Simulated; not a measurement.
# TeN2C2S2, r2SCAN: a self-consistent calculation at fixed positions

Program: an electronic-structure code (development build), plane waves with its own PAW datasets. The cell is a known structure type with other elements put in, then strained and with its atoms displaced. It was generated, and needn't be a real material.

## Input

Lengths are in Å, energies in eV and positions fractional. Keys for the starting density, mixing and convergence are left out.

```yaml
crystal:
  lattice:
    - [0.003612, 4.047599, -0.005515]
    - [5.790639, -2.018632, -0.002174]
    - [1.902507, 0.010449, -6.376487]
  atoms:
    - { symbol: Te, position: [0.999417, 0.018077, 0.006812] }
    - { symbol: "N", position: [0.868506, 0.724592, 0.823108] }
    - { symbol: "N", position: [0.122261, 0.268221, 0.184891] }
    - { symbol: C, position: [0.747617, 0.510447, 0.780603] }
    - { symbol: C, position: [0.236399, 0.475011, 0.220816] }
    - { symbol: S, position: [0.642119, 0.270371, 0.73924] }
    - { symbol: S, position: [0.376572, 0.751949, 0.265377] }
kpoints:
  mp_grid: { grid: [5, 3, 3], shift: [0.0, 0.0, 0.0] }
magnetization:
  spin_polarized: false
scf:
  occupations: { method: fermi_dirac, width: 0.0442 }
  lower_state_search: "off"
hamiltonian:
  pseudopotentials: { kind: paw }
  xc: r2scan
basis:
  ecutwfc: 500
```

## Result

- Free energy: -10073.0026 eV per cell, -1439.0004 eV per atom (its zero depends on the PAW datasets)
- Energy extrapolated to zero smearing: -10072.9943 eV per cell
- Valence electrons: 46
- k-points at the start of the run: 23
- Spin: not polarised

Electrons near each atom are the smooth valence density's integral over a sphere (radii in Å: Te 1.40, N 1.02, C 1.06, S 1.32). The spheres may overlap, only waves up to 11 Å⁻¹ are summed, and the values aren't ionic charges.

| Atom | Electrons |
|---|---|
| Te 1 | 13.98 |
| N 2 | 4.94 |
| N 3 | 5.13 |
| C 4 | 4.53 |
| C 5 | 4.30 |
| S 6 | 5.95 |
| S 7 | 5.48 |

Long-wave Fourier components of the smooth valence density, as its integral over the cell times exp(-iG·r), in electrons:

| h k l | d, Å | Re | Im |
|---|---|---|---|
| 0 0 1 | 6.375 | 18.1 | -0.60 |
| 0 1 0 | 5.549 | 4.70 | -1.69 |
| 0 1 1 | 4.946 | 10.9 | -2.76 |
| 1 0 0 | 3.804 | 12.0 | 0.54 |
| 1 -1 0 | 3.801 | 11.3 | 1.17 |
| 0 1 -1 | 3.694 | 10.2 | -0.07 |
| 1 0 1 | 3.422 | -1.43 | -0.33 |
| 1 -1 -1 | 3.412 | -2.10 | 1.37 |
| 0 0 2 | 3.187 | -4.58 | -0.39 |
| 0 1 2 | 3.187 | 8.62 | -1.62 |
| 1 -1 1 | 3.136 | 25.0 | 0.52 |
| 1 0 -1 | 3.131 | 24.9 | 0.89 |
| 0 2 1 | 2.862 | 9.00 | -2.20 |
| 0 2 0 | 2.775 | 1.76 | -1.20 |

This state isn't known to be the ground state.
